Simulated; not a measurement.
# Al2N2, r2SCAN: a self-consistent calculation at fixed positions

Program: an electronic-structure code (development build), plane waves with its own PAW datasets. The cell matches entry 9011657 of the Crystallography Open Database, at 0.979 times its volume per atom.

## Input

Lengths are in Å, energies in eV and positions fractional. Keys for the starting density, mixing and convergence are left out.

```yaml
crystal:
  lattice:
    - [3.08769, 0.0, 0.0]
    - [-1.543845, 2.674019, 0.0]
    - [0.0, 0.0, 4.944275]
  atoms:
    - { symbol: Al, position: [0.66667, 0.33333, 0.0] }
    - { symbol: Al, position: [0.33334, 0.66667, 0.5] }
    - { symbol: "N", position: [0.66667, 0.33333, 0.382] }
    - { symbol: "N", position: [0.33334, 0.66667, 0.882] }
kpoints:
  mp_grid: { grid: [7, 7, 4], shift: [0.0, 0.0, 0.0] }
magnetization:
  spin_polarized: false
scf:
  occupations: { method: fermi_dirac }
  lower_state_search: "off"
hamiltonian:
  pseudopotentials: { kind: paw }
  xc: r2scan
basis:
  ecutwfc: 500
```

## Result

- Free energy: -1856.9602 eV per cell, -464.2400 eV per atom (its zero depends on the PAW datasets)
- Energy extrapolated to zero smearing: -1856.9602 eV per cell
- Valence electrons: 16
- k-points at the start of the run: 24
- Spin: not polarised

Electrons near each atom are the smooth valence density's integral over a sphere (radii in Å: Al 1.40, N 1.02). The spheres may overlap, only waves up to 11 Å⁻¹ are summed, and the values aren't ionic charges.

| Atom | Electrons |
|---|---|
| Al 1 | 3.55 |
| Al 2 | 3.55 |
| N 3 | 5.25 |
| N 4 | 5.25 |

Long-wave Fourier components of the smooth valence density, as its integral over the cell times exp(-iG·r), in electrons:

| h k l | d, Å | Re | Im |
|---|---|---|---|
| 0 1 0 | 2.674 | -3.57 | 0.00 |
| 1 0 0 | 2.674 | -3.57 | 0.00 |
| 1 -1 0 | 2.674 | -3.57 | 0.00 |
| 0 0 2 | 2.472 | 0.82 | 6.02 |
| 0 1 1 | 2.352 | -3.30 | 3.45 |
| 0 1 -1 | 2.352 | 3.30 | 3.45 |
| 1 0 1 | 2.352 | 3.30 | -3.45 |
| 1 0 -1 | 2.352 | -3.30 | -3.45 |
| 1 -1 1 | 2.352 | -3.30 | 3.45 |
| 1 -1 -1 | 2.352 | 3.30 | 3.45 |
| 0 1 2 | 1.815 | -0.08 | -1.69 |
| 0 1 -2 | 1.815 | -0.08 | 1.69 |
| 1 0 2 | 1.815 | -0.08 | -1.69 |
| 1 0 -2 | 1.815 | -0.08 | 1.69 |

This state isn't known to be the ground state.
